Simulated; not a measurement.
# ErTaPd2, PBE: a self-consistent calculation at fixed positions

Program: an electronic-structure code (development build), plane waves with its own PAW datasets. The cell is a known structure type with other elements put in, then strained and with its atoms displaced. It was generated, and needn't be a real material.

## Input

Lengths are in Å, energies in eV and positions fractional. Keys for the starting density, mixing and convergence are left out.

```yaml
crystal:
  lattice:
    - [0.145399, 3.301723, 3.148871]
    - [3.41277, 0.122109, 3.172162]
    - [3.348301, 3.260544, 0.186578]
  atoms:
    - { symbol: Er, position: [0.99965, 0.006959, 0.990784] }
    - { symbol: Ta, position: [0.478978, 0.466939, 0.521424] }
    - { symbol: Pd, position: [0.247676, 0.264826, 0.228055] }
    - { symbol: Pd, position: [0.747657, 0.748733, 0.724558] }
kpoints:
  mp_grid: { grid: [5, 5, 5], shift: [0.0, 0.0, 0.5] }
magnetization:
  spin_polarized: false
scf:
  occupations: { method: fermi_dirac }
  lower_state_search: "off"
hamiltonian:
  pseudopotentials: { kind: paw }
  xc: pbe
basis:
  ecutwfc: 420
```

## Result

- Free energy: -35964.1490 eV per cell, -8991.0372 eV per atom (its zero depends on the PAW datasets)
- Energy extrapolated to zero smearing: -35963.8834 eV per cell
- Valence electrons: 71
- k-points at the start of the run: 63
- Spin: not polarised

Electrons near each atom are the smooth valence density's integral over a sphere (radii in Å: Er 1.40, Ta 1.40, Pd 1.40). The spheres may overlap, only waves up to 11 Å⁻¹ are summed, and the values aren't ionic charges.

| Atom | Electrons |
|---|---|
| Er 1 | 20.47 |
| Ta 2 | 11.27 |
| Pd 3 | 17.63 |
| Pd 4 | 17.64 |

Long-wave Fourier components of the smooth valence density, as its integral over the cell times exp(-iG·r), in electrons:

| h k l | d, Å | Re | Im |
|---|---|---|---|
| 1 1 1 | 3.864 | 10.3 | -1.24 |
| 0 1 0 | 3.671 | 7.16 | -2.33 |
| 1 0 0 | 3.640 | 8.42 | -1.03 |
| 0 0 1 | 3.568 | 8.08 | 1.96 |
| 0 1 1 | 3.302 | -2.08 | -1.91 |
| 1 0 1 | 3.216 | -1.95 | -3.13 |
| 1 1 0 | 3.059 | -2.62 | 2.30 |
| 1 1 2 | 2.330 | 33.9 | 6.03 |
| 1 2 1 | 2.321 | 33.9 | 2.88 |
| 1 -1 0 | 2.279 | 33.6 | 1.21 |
| 2 1 1 | 2.275 | 33.2 | 4.02 |
| 1 0 -1 | 2.175 | 31.5 | -1.79 |
| 0 1 -1 | 2.163 | 30.9 | -2.93 |
| 1 2 2 | 2.033 | 5.18 | -1.09 |

This state isn't known to be the ground state.
